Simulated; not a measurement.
# K2TeCl6, PBE: a self-consistent calculation at fixed positions

Program: an electronic-structure code (development build), plane waves with its own PAW datasets. The cell is a known structure type with other elements put in, then strained and with its atoms displaced. It was generated, and needn't be a real material.

## Input

Lengths are in Å, energies in eV and positions fractional. Keys for the starting density, mixing and convergence are left out.

```yaml
crystal:
  lattice:
    - [0.022272, 5.179618, 5.197608]
    - [5.188589, 0.031756, 5.188123]
    - [5.179423, 5.160967, 0.040923]
  atoms:
    - { symbol: K, position: [0.24412, 0.263929, 0.23701] }
    - { symbol: K, position: [0.775548, 0.698774, 0.730191] }
    - { symbol: Te, position: [0.982968, 0.000678, 0.016771] }
    - { symbol: Cl, position: [0.764772, 0.245617, 0.231952] }
    - { symbol: Cl, position: [0.248074, 0.769436, 0.259385] }
    - { symbol: Cl, position: [0.240149, 0.74089, 0.769661] }
    - { symbol: Cl, position: [0.77566, 0.215165, 0.78955] }
    - { symbol: Cl, position: [0.263354, 0.241491, 0.751766] }
    - { symbol: Cl, position: [0.753368, 0.742803, 0.264461] }
kpoints:
  mp_grid: { grid: [3, 3, 3], shift: [0.0, 0.5, 0.0] }
magnetization:
  spin_polarized: false
scf:
  occupations: { method: fermi_dirac }
  lower_state_search: "off"
hamiltonian:
  pseudopotentials: { kind: paw }
  xc: pbe
basis:
  ecutwfc: 420
```

## Result

- Free energy: -16543.0587 eV per cell, -1838.1176 eV per atom (its zero depends on the PAW datasets)
- Energy extrapolated to zero smearing: -16543.0587 eV per cell
- Valence electrons: 76
- k-points at the start of the run: 14
- Spin: not polarised

Electrons near each atom are the smooth valence density's integral over a sphere (radii in Å: K 1.40, Te 1.40, Cl 1.28). The spheres may overlap, only waves up to 11 Å⁻¹ are summed, and the values aren't ionic charges.

| Atom | Electrons |
|---|---|
| K 1 | 7.77 |
| K 2 | 7.77 |
| Te 3 | 14.03 |
| Cl 4 | 6.24 |
| Cl 5 | 6.19 |
| Cl 6 | 6.18 |
| Cl 7 | 6.33 |
| Cl 8 | 6.16 |
| Cl 9 | 6.19 |

Long-wave Fourier components of the smooth valence density, as its integral over the cell times exp(-iG·r), in electrons:

| h k l | d, Å | Re | Im |
|---|---|---|---|
| 1 1 1 | 6.002 | 15.8 | 0.10 |
| 1 0 0 | 5.968 | 16.3 | 0.95 |
| 0 1 0 | 5.953 | 12.3 | -0.13 |
| 0 0 1 | 5.939 | 15.0 | -1.58 |
| 0 1 1 | 5.173 | 10.5 | -6.02 |
| 1 1 0 | 5.172 | 9.84 | 0.57 |
| 1 0 1 | 5.154 | 10.4 | 0.53 |
| 2 1 1 | 3.669 | 13.7 | 5.51 |
| 1 2 1 | 3.669 | 12.1 | 1.27 |
| 1 1 2 | 3.656 | 13.4 | 3.70 |
| 1 -1 0 | 3.647 | 13.0 | -0.17 |
| 1 0 -1 | 3.647 | 13.1 | 1.13 |
| 0 1 -1 | 3.633 | 13.5 | -0.94 |
| 2 2 1 | 3.132 | 6.21 | 0.50 |

This state isn't known to be the ground state.
